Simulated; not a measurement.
# ZrPb2Rb, HSE06: a self-consistent calculation at fixed positions

Program: an electronic-structure code (development build), plane waves with its own PAW datasets. The cell is a known structure type with other elements put in, then strained and with its atoms displaced. It was generated, and needn't be a real material.

## Input

Lengths are in Å, energies in eV and positions fractional. Keys for the starting density, mixing and convergence are left out.

```yaml
crystal:
  lattice:
    - [2.155052, 3.742389, -0.02745]
    - [-2.229706, 3.785491, -0.022653]
    - [0.016284, -2.561149, 7.84521]
  atoms:
    - { symbol: Zr, position: [0.514113, 0.510755, 0.517256] }
    - { symbol: Pb, position: [0.253463, 0.210579, 0.721708] }
    - { symbol: Pb, position: [0.783536, 0.753695, 0.2906] }
    - { symbol: Rb, position: [0.966235, 0.072175, 0.985891] }
kpoints:
  mp_grid: { grid: [3, 3, 2], shift: [0, 0, 0] }
magnetization:
  spin_polarized: false
scf:
  occupations: { method: fermi_dirac, width: 0.0386 }
hamiltonian:
  pseudopotentials: { kind: paw }
  xc: hse06
basis:
  ecutwfc: 420
```

## Result

The hybrid ran on the mesh above. Its free energy and density were then corrected to a 5×5×3 mesh, by adding the change that a PBE run showed between the two meshes.

- Free energy: -31274.6540 eV per cell, -7818.6635 eV per atom (its zero depends on the PAW datasets)
- Valence electrons: 49
- k-points at the start of the run: 10
- Spin: not polarised

Electrons near each atom are the smooth valence density's integral over a sphere (radii in Å: Zr 1.40, Pb 1.40, Rb 1.40). The spheres may overlap, only waves up to 11 Å⁻¹ are summed, and the values aren't ionic charges.

| Atom | Electrons |
|---|---|
| Zr 1 | 9.87 |
| Pb 2 | 12.21 |
| Pb 3 | 12.09 |
| Rb 4 | 7.55 |

Long-wave Fourier components of the smooth valence density, as its integral over the cell times exp(-iG·r), in electrons:

| h k l | d, Å | Re | Im |
|---|---|---|---|
| 0 0 1 | 7.828 | -8.21 | 2.07 |
| 0 0 2 | 3.914 | -4.49 | 0.65 |
| 0 1 0 | 3.769 | -0.05 | -1.56 |
| 1 1 -1 | 3.724 | -2.54 | -1.33 |
| 1 0 0 | 3.704 | -0.36 | 1.51 |
| 0 1 -1 | 3.639 | -6.11 | -5.04 |
| 1 0 -1 | 3.587 | -5.45 | 2.14 |
| 1 1 0 | 3.570 | -5.37 | -2.24 |
| 0 1 1 | 3.196 | 25.2 | -1.60 |
| 1 1 -2 | 3.188 | 25.8 | -0.28 |
| 1 0 1 | 3.152 | 25.0 | -2.21 |
| 0 1 -2 | 2.971 | 1.91 | -2.43 |
| 1 0 -2 | 2.946 | 3.29 | -0.77 |
| 1 1 1 | 2.918 | 4.80 | 0.60 |

This state isn't known to be the ground state.
